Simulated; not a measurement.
# As2Tl2HfO8, a composed functional: a self-consistent calculation at fixed positions

Program: an electronic-structure code (development build), plane waves with its own PAW datasets. The cell is a known structure type with other elements put in, then strained and with its atoms displaced. It was generated, and needn't be a real material.

## Input

Lengths are in Å, energies in eV and positions fractional. Keys for the starting density, mixing and convergence are left out.

```yaml
crystal:
  lattice:
    - [5.465695, 0.158313, 0.065362]
    - [0.616475, 7.489862, 0.203651]
    - [-2.135309, -1.846385, 4.802843]
  atoms:
    - { symbol: As, position: [0.900526, 0.292093, 0.181407] }
    - { symbol: As, position: [0.130769, 0.729552, 0.830082] }
    - { symbol: Tl, position: [0.247633, 0.171764, 0.708289] }
    - { symbol: Tl, position: [0.779882, 0.826129, 0.299772] }
    - { symbol: Hf, position: [0.494662, 0.510202, 0.490301] }
    - { symbol: O, position: [0.639724, 0.155983, 0.782704] }
    - { symbol: O, position: [0.41499, 0.860617, 0.221559] }
    - { symbol: O, position: [0.189871, 0.332278, 0.13806] }
    - { symbol: O, position: [0.885985, 0.635805, 0.856864] }
    - { symbol: O, position: [0.729858, 0.497666, 0.294098] }
    - { symbol: O, position: [0.26005, 0.494955, 0.707639] }
    - { symbol: O, position: [0.924593, 0.153942, 0.332926] }
    - { symbol: O, position: [0.119765, 0.881124, 0.640405] }
kpoints:
  mp_grid: { grid: [4, 3, 4], shift: [0.5, 0.5, 0.5] }
magnetization:
  spin_polarized: false
scf:
  occupations: { method: methfessel_paxton, width: 0.0306 }
  lower_state_search: "off"
hamiltonian:
  pseudopotentials: { kind: paw }
  xc: { exchange: { rpbe: 0.5, b88: 0.5 }, correlation: pbe }
basis:
  ecutwfc: 420
```

## Result

- Free energy: -52960.2071 eV per cell, -4073.8621 eV per atom (its zero depends on the PAW datasets)
- Energy extrapolated to zero smearing: -52960.2069 eV per cell
- Valence electrons: 130
- k-points at the start of the run: 24
- Spin: not polarised

Electrons near each atom are the smooth valence density's integral over a sphere (radii in Å: As 1.40, Tl 1.40, Hf 1.40, O 0.95). The spheres may overlap, only waves up to 11 Å⁻¹ are summed, and the values aren't ionic charges.

| Atom | Electrons |
|---|---|
| As 1 | 16.44 |
| As 2 | 15.61 |
| Tl 3 | 11.49 |
| Tl 4 | 11.65 |
| Hf 5 | 24.04 |
| O 6 | 5.56 |
| O 7 | 5.64 |
| O 8 | 5.75 |
| O 9 | 5.79 |
| O 10 | 5.84 |
| O 11 | 5.74 |
| O 12 | 6.03 |
| O 13 | 5.76 |

Long-wave Fourier components of the smooth valence density, as its integral over the cell times exp(-iG·r), in electrons:

| h k l | d, Å | Re | Im |
|---|---|---|---|
| 0 1 0 | 7.073 | -21.9 | -0.20 |
| 1 0 0 | 5.052 | 4.47 | -4.13 |
| 0 0 1 | 4.873 | -16.1 | -1.86 |
| 0 1 -1 | 4.800 | 22.4 | -3.73 |
| 1 0 -1 | 4.413 | -7.59 | -0.76 |
| 1 1 -1 | 4.311 | 7.33 | -0.21 |
| 1 -1 0 | 4.152 | 13.5 | 1.00 |
| 1 1 0 | 4.071 | 18.0 | -2.45 |
| 0 2 0 | 3.537 | -7.49 | 0.54 |
| 0 1 1 | 3.518 | 1.95 | 0.49 |
| 0 2 -1 | 3.436 | -57.0 | 1.26 |
| 1 -1 -1 | 3.355 | -54.6 | 3.06 |
| 1 2 -1 | 3.223 | 24.7 | -6.91 |
| 1 0 1 | 2.998 | 47.7 | -0.11 |

This state isn't known to be the ground state.
